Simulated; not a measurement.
# RuF6K, PBE with spin-orbit coupling: a self-consistent calculation at fixed positions

Program: an electronic-structure code (development build), plane waves with its own PAW datasets. The cell is a known structure type with other elements put in, at an estimated volume. It was generated, and needn't be a real material.

## Input

Lengths are in Å, energies in eV and positions fractional. Keys for the starting density, mixing and convergence are left out.

```yaml
crystal:
  lattice:
    - [4.987709, 0.0, 0.0]
    - [-0.623399, 4.948595, 0.0]
    - [-0.623399, -0.706854, 4.897858]
  atoms:
    - { symbol: Ru, position: [0.0, 0.0, 0.0], spin: 2, spin_axis: [-0.12499, -0.14172, 0.98198] }
    - { symbol: F, position: [0.717, 0.789, 0.103] }
    - { symbol: F, position: [0.103, 0.717, 0.789] }
    - { symbol: F, position: [0.789, 0.103, 0.717] }
    - { symbol: F, position: [0.283, 0.211, 0.897] }
    - { symbol: F, position: [0.897, 0.283, 0.211] }
    - { symbol: F, position: [0.211, 0.897, 0.283] }
    - { symbol: K, position: [0.5, 0.5, 0.5] }
kpoints:
  mp_grid: { grid: [4, 4, 4], shift: [0.5, 0.5, 0.5] }
magnetization:
  noncollinear: true
  spin_orbit: true
scf:
  occupations: { method: fermi_dirac }
hamiltonian:
  pseudopotentials: { kind: paw_fr }
  xc: pbe
basis:
  ecutwfc: 420
```

## Result

- Free energy: -12268.2644 eV per cell, -1533.5330 eV per atom (its zero depends on the PAW datasets)
- Energy extrapolated to zero smearing: -12268.2627 eV per cell
- Valence electrons: 67
- k-points at the start of the run: 32
- Spin: spinor wavefunctions
- Total spin moment of the cell: about (1.5, 1.7, 1.9) μB

Electrons near each atom are the smooth valence density's integral over a sphere (radii in Å: Ru 1.40, F 0.96, K 1.40). The spheres may overlap, only waves up to 11 Å⁻¹ are summed, and the values aren't ionic charges. The spin moments are the program's own, under a smooth weight round each atom that overlaps its neighbours', so an atom can show some of a neighbour's spin and they needn't add up to the total.

| Atom | Electrons | Spin moment (x, y, z), μB |
|---|---|---|
| Ru 1 | 16.93 | 0.92, 1.05, 1.20 |
| F 2 | 6.74 | 0.15, 0.18, 0.21 |
| F 3 | 6.74 | 0.16, 0.18, 0.20 |
| F 4 | 6.74 | 0.15, 0.18, 0.20 |
| F 5 | 6.74 | 0.15, 0.18, 0.21 |
| F 6 | 6.74 | 0.16, 0.18, 0.20 |
| F 7 | 6.74 | 0.15, 0.18, 0.20 |
| K 8 | 7.79 | 0.00, 0.00, 0.00 |

Long-wave Fourier components of the smooth valence density, as its integral over the cell times exp(-iG·r), in electrons:

| h k l | d, Å | Re | Im |
|---|---|---|---|
| 0 0 1 | 4.898 | 16.4 | 0.00 |
| 1 0 0 | 4.898 | 16.4 | 0.00 |
| 0 1 0 | 4.898 | 16.4 | 0.00 |
| 1 0 -1 | 3.741 | 13.9 | 0.00 |
| 1 -1 0 | 3.741 | 13.9 | 0.00 |
| 0 1 -1 | 3.741 | 13.9 | 0.00 |
| 0 1 1 | 3.240 | 17.6 | 0.00 |
| 1 0 1 | 3.240 | 17.6 | 0.00 |
| 1 1 0 | 3.240 | 17.6 | 0.00 |
| 1 -1 -1 | 2.973 | 10.9 | 0.00 |
| 1 -1 1 | 2.973 | 10.9 | 0.00 |
| 1 1 -1 | 2.973 | 10.9 | 0.00 |
| 1 1 1 | 2.494 | -18.9 | 0.00 |
| 0 0 2 | 2.449 | -2.90 | 0.00 |

This state isn't known to be the ground state.
